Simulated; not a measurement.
# Ni2C2O6, r2SCAN: a self-consistent calculation at fixed positions

Program: an electronic-structure code (development build), plane waves with its own PAW datasets. The cell is a known structure type with other elements put in, at an estimated volume. It was generated, and needn't be a real material.

## Input

Lengths are in Å, energies in eV and positions fractional. Keys for the starting density, mixing and convergence are left out.

```yaml
crystal:
  lattice:
    - [2.3351454, 4.04458481, 0.0]
    - [-2.3351454, 4.04458481, 0.0]
    - [-2.3351454, 1.34819192, 5.09709785]
  atoms:
    - { symbol: Ni, position: [0.0, 0.0, 0.0] }
    - { symbol: Ni, position: [0.5, 0.0, 0.5] }
    - { symbol: C, position: [0.25, 0.5, 0.75] }
    - { symbol: C, position: [0.75, 0.5, 0.25] }
    - { symbol: O, position: [0.5241, 0.2259, 0.75] }
    - { symbol: O, position: [0.25, 0.7741, 0.75] }
    - { symbol: O, position: [0.9759, 0.5, 0.75] }
    - { symbol: O, position: [0.4759, 0.7741, 0.25] }
    - { symbol: O, position: [0.75, 0.2259, 0.25] }
    - { symbol: O, position: [0.0241, 0.5, 0.25] }
kpoints:
  mp_grid: { grid: [5, 5, 4], shift: [0.0, 0.5, 0.0] }
magnetization:
  spin_polarized: false
scf:
  occupations: { method: fermi_dirac, width: 0.045 }
  lower_state_search: "off"
hamiltonian:
  pseudopotentials: { kind: paw }
  xc: r2scan
basis:
  ecutwfc: 500
```

## Result

- Free energy: -15600.3609 eV per cell, -1560.0361 eV per atom (its zero depends on the PAW datasets)
- Energy extrapolated to zero smearing: -15600.3234 eV per cell
- Valence electrons: 80
- k-points at the start of the run: 33
- Spin: not polarised

Electrons near each atom are the smooth valence density's integral over a sphere (radii in Å: Ni 1.38, C 1.06, O 0.95). The spheres may overlap, only waves up to 11 Å⁻¹ are summed, and the values aren't ionic charges.

| Atom | Electrons |
|---|---|
| Ni 1 | 17.35 |
| Ni 2 | 17.35 |
| C 3 | 5.99 |
| C 4 | 5.99 |
| O 5 | 5.97 |
| O 6 | 5.97 |
| O 7 | 5.97 |
| O 8 | 5.97 |
| O 9 | 5.97 |
| O 10 | 5.97 |

Long-wave Fourier components of the smooth valence density, as its integral over the cell times exp(-iG·r), in electrons:

| h k l | d, Å | Re | Im |
|---|---|---|---|
| 0 1 0 | 3.575 | 17.5 | 0.00 |
| 1 0 -1 | 3.575 | 17.5 | 0.00 |
| 1 1 1 | 3.575 | 17.5 | 0.00 |
| 0 1 2 | 2.778 | 35.5 | 0.00 |
| 1 0 1 | 2.778 | 35.5 | 0.00 |
| 1 1 -1 | 2.778 | 35.5 | 0.00 |
| 0 0 2 | 2.549 | -2.14 | 0.00 |
| 1 2 1 | 2.335 | 17.2 | 0.00 |
| 1 -1 -1 | 2.335 | 17.2 | 0.00 |
| 2 1 0 | 2.335 | 17.2 | 0.00 |
| 1 2 0 | 2.123 | 14.9 | 0.00 |
| 1 -1 0 | 2.123 | -14.9 | 0.00 |
| 1 -1 -2 | 2.123 | 14.9 | 0.00 |
| 2 1 -1 | 2.123 | -14.9 | 0.00 |

This state isn't known to be the ground state.
